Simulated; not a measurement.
# Ni5Th, a composed functional: a self-consistent calculation at fixed positions

Program: an electronic-structure code (development build), plane waves with its own PAW datasets. The cell is a known structure type with other elements put in, at an estimated volume. It was generated, and needn't be a real material.

## Input

Lengths are in Å, energies in eV and positions fractional. Keys for the starting density, mixing and convergence are left out.

```yaml
crystal:
  lattice:
    - [4.929511, 0.0, 0.0]
    - [-2.464756, 4.269083, 0.0]
    - [0.0, 0.0, 4.085503]
  atoms:
    - { symbol: Ni, position: [0.5, 0.0, 0.5] }
    - { symbol: Ni, position: [0.5, 0.5, 0.5] }
    - { symbol: Ni, position: [0.0, 0.5, 0.5] }
    - { symbol: Th, position: [0.0, 0.0, 0.0] }
    - { symbol: Ni, position: [0.3333, 0.6667, 0.0] }
    - { symbol: Ni, position: [0.6666, 0.3333, 0.0] }
kpoints:
  mp_grid: { grid: [4, 4, 5], shift: [0.0, 0.0, 0.0] }
magnetization:
  spin_polarized: false
scf:
  occupations: { method: fermi_dirac }
  lower_state_search: "off"
hamiltonian:
  pseudopotentials: { kind: paw }
  xc: { exchange: { rpw86: 0.86, b88: 0.14 }, correlation: pbe }
basis:
  ecutwfc: 420
```

## Result

- Free energy: -42648.4426 eV per cell, -7108.0738 eV per atom (its zero depends on the PAW datasets)
- Energy extrapolated to zero smearing: -42648.3343 eV per cell
- Valence electrons: 102
- k-points at the start of the run: 21
- Spin: not polarised

Electrons near each atom are the smooth valence density's integral over a sphere (radii in Å: Ni 1.38, Th 1.40). The spheres may overlap, only waves up to 11 Å⁻¹ are summed, and the values aren't ionic charges.

| Atom | Electrons |
|---|---|
| Ni 1 | 17.93 |
| Ni 2 | 17.93 |
| Ni 3 | 17.93 |
| Th 4 | 8.56 |
| Ni 5 | 17.93 |
| Ni 6 | 17.93 |

Long-wave Fourier components of the smooth valence density, as its integral over the cell times exp(-iG·r), in electrons:

| h k l | d, Å | Re | Im |
|---|---|---|---|
| 0 1 0 | 4.269 | -24.5 | 0.00 |
| 1 -1 0 | 4.269 | -24.5 | 0.00 |
| 1 0 0 | 4.269 | -24.5 | 0.00 |
| 0 0 1 | 4.085 | -9.01 | 0.00 |
| 0 1 1 | 2.952 | 3.69 | 0.00 |
| 0 1 -1 | 2.952 | 3.69 | 0.00 |
| 1 0 1 | 2.952 | 3.69 | 0.00 |
| 1 0 -1 | 2.952 | 3.69 | 0.00 |
| 1 -1 1 | 2.952 | 3.69 | 0.00 |
| 1 -1 -1 | 2.952 | 3.69 | 0.00 |
| 1 1 0 | 2.465 | 14.4 | 0.01 |
| 1 -2 0 | 2.465 | 14.4 | 0.01 |
| 2 -1 0 | 2.465 | 14.4 | 0.02 |
| 0 2 0 | 2.135 | 23.3 | 0.00 |

This state isn't known to be the ground state.
